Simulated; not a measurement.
# TiS2Na, r2SCANh: a self-consistent calculation at fixed positions

Program: an electronic-structure code (development build), plane waves with its own PAW datasets. The cell is a known structure type with other elements put in, at an estimated volume. It was generated, and needn't be a real material.

## Input

Lengths are in Å, energies in eV and positions fractional. Keys for the starting density, mixing and convergence are left out.

```yaml
crystal:
  lattice:
    - [1.681757, 2.912887, 0.0]
    - [-1.681757, 2.912887, 0.0]
    - [0.0, -1.941921, 7.043344]
  atoms:
    - { symbol: Ti, position: [0.0, 0.0, 0.0] }
    - { symbol: S, position: [0.61, 0.61, 0.83] }
    - { symbol: Na, position: [0.83, 0.83, 0.49] }
    - { symbol: S, position: [0.4, 0.4, 0.2] }
kpoints:
  mp_grid: { grid: [4, 4, 2], shift: [0, 0, 0] }
magnetization:
  spin_polarized: false
scf:
  occupations: { method: gaussian, width: 0.02 }
hamiltonian:
  pseudopotentials: { kind: paw }
  xc: r2scanh
basis:
  ecutwfc: 500
```

## Result

The hybrid ran on the mesh above. Its free energy and density were then corrected to a 6×6×3 mesh, by adding the change that an r2SCAN run showed between the two meshes.

- Free energy: -5809.1356 eV per cell, -1452.2839 eV per atom (its zero depends on the PAW datasets)
- Valence electrons: 33
- k-points at the start of the run: 14
- Spin: not polarised

Electrons near each atom are the smooth valence density's integral over a sphere (radii in Å: Ti 1.40, S 1.32, Na 1.40). The spheres may overlap, only waves up to 11 Å⁻¹ are summed, and the values aren't ionic charges.

| Atom | Electrons |
|---|---|
| Ti 1 | 11.47 |
| S 2 | 5.71 |
| Na 3 | 8.27 |
| S 4 | 5.59 |

Long-wave Fourier components of the smooth valence density, as the integral over the cell of the density times exp(-iG·r), in electrons:

| h k l | d, Å | Re | Im |
|---|---|---|---|
| 0 0 1 | 7.043 | 6.62 | -0.93 |
| 0 0 2 | 3.522 | 10.4 | 1.78 |
| 1 1 -1 | 2.886 | 6.22 | -5.90 |
| 0 1 0 | 2.886 | 6.22 | 5.90 |
| 1 0 0 | 2.886 | 6.22 | 5.90 |
| 0 1 -1 | 2.808 | 4.64 | -5.41 |
| 1 1 0 | 2.808 | 4.64 | 5.41 |
| 1 0 -1 | 2.808 | 4.64 | -5.41 |
| 0 1 1 | 2.551 | 0.36 | -5.20 |
| 1 1 -2 | 2.551 | 0.36 | 5.20 |
| 1 0 1 | 2.551 | 0.36 | -5.20 |
| 0 1 -2 | 2.398 | 12.6 | 5.38 |
| 1 0 -2 | 2.398 | 12.6 | 5.38 |
| 1 1 1 | 2.398 | 12.5 | -5.38 |

This state isn't known to be the ground state.
